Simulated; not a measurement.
# Zr2Se2Te, PBE with spin-orbit coupling: a self-consistent calculation at fixed positions

Program: an electronic-structure code (development build), plane waves with its own PAW datasets. The cell is a known structure type with other elements put in, at an estimated volume. It was generated, and needn't be a real material.

## Input

Lengths are in Å, energies in eV and positions fractional. Keys for the starting density, mixing and convergence are left out.

```yaml
crystal:
  lattice:
    - [4.42803, 0.0, 0.0]
    - [-2.214015, 3.834789, 0.0]
    - [0.0, 0.0, 7.390678]
  atoms:
    - { symbol: Zr, position: [0.3333, 0.6667, 0.26589] }
    - { symbol: Zr, position: [0.6667, 0.3333, 0.73411] }
    - { symbol: Se, position: [0.3333, 0.6667, 0.63633] }
    - { symbol: Se, position: [0.6667, 0.3333, 0.36367] }
    - { symbol: Te, position: [0.0, 0.0, 0.0] }
kpoints:
  mp_grid: { grid: [5, 5, 3], shift: [0.0, 0.0, 0.0] }
magnetization:
  noncollinear: true
  spin_orbit: true
scf:
  occupations: { method: gaussian, width: 0.0133 }
hamiltonian:
  pseudopotentials: { kind: paw_fr }
  xc: pbe
basis:
  ecutwfc: 420
```

## Result

- Free energy: -26294.7999 eV per cell, -5258.9600 eV per atom (its zero depends on the PAW datasets)
- Energy extrapolated to zero smearing: -26294.7996 eV per cell
- Valence electrons: 72
- k-points at the start of the run: 24
- Spin: spinor wavefunctions, with every site's spin moment under 0.01 μB

Electrons near each atom are the smooth valence density's integral over a sphere (radii in Å: Zr 1.40, Se 1.40, Te 1.40). The spheres may overlap, only waves up to 11 Å⁻¹ are summed, and the values aren't ionic charges.

| Atom | Electrons |
|---|---|
| Zr 1 | 9.99 |
| Zr 2 | 9.99 |
| Se 3 | 15.28 |
| Se 4 | 15.28 |
| Te 5 | 14.17 |

Long-wave Fourier components of the smooth valence density, as its integral over the cell times exp(-iG·r), in electrons:

| h k l | d, Å | Re | Im |
|---|---|---|---|
| 0 0 1 | 7.391 | -7.15 | 0.00 |
| 1 0 0 | 3.835 | -8.63 | 0.00 |
| 0 1 0 | 3.835 | -8.63 | 0.00 |
| 1 -1 0 | 3.835 | -8.66 | 0.00 |
| 0 0 2 | 3.695 | -6.65 | 0.00 |
| 1 0 1 | 3.404 | 22.7 | 0.00 |
| 1 0 -1 | 3.404 | 14.9 | 0.00 |
| 0 1 1 | 3.404 | 14.9 | 0.00 |
| 0 1 -1 | 3.404 | 22.7 | 0.00 |
| 1 -1 1 | 3.404 | 14.9 | 0.00 |
| 1 -1 -1 | 3.404 | 22.7 | 0.00 |
| 0 1 2 | 2.661 | 30.2 | 0.00 |
| 0 1 -2 | 2.661 | -0.56 | 0.00 |
| 1 0 2 | 2.661 | -0.56 | 0.00 |

A later search on this cell and these settings reached a state 4.1 meV per atom lower, so the state above isn't the ground state.
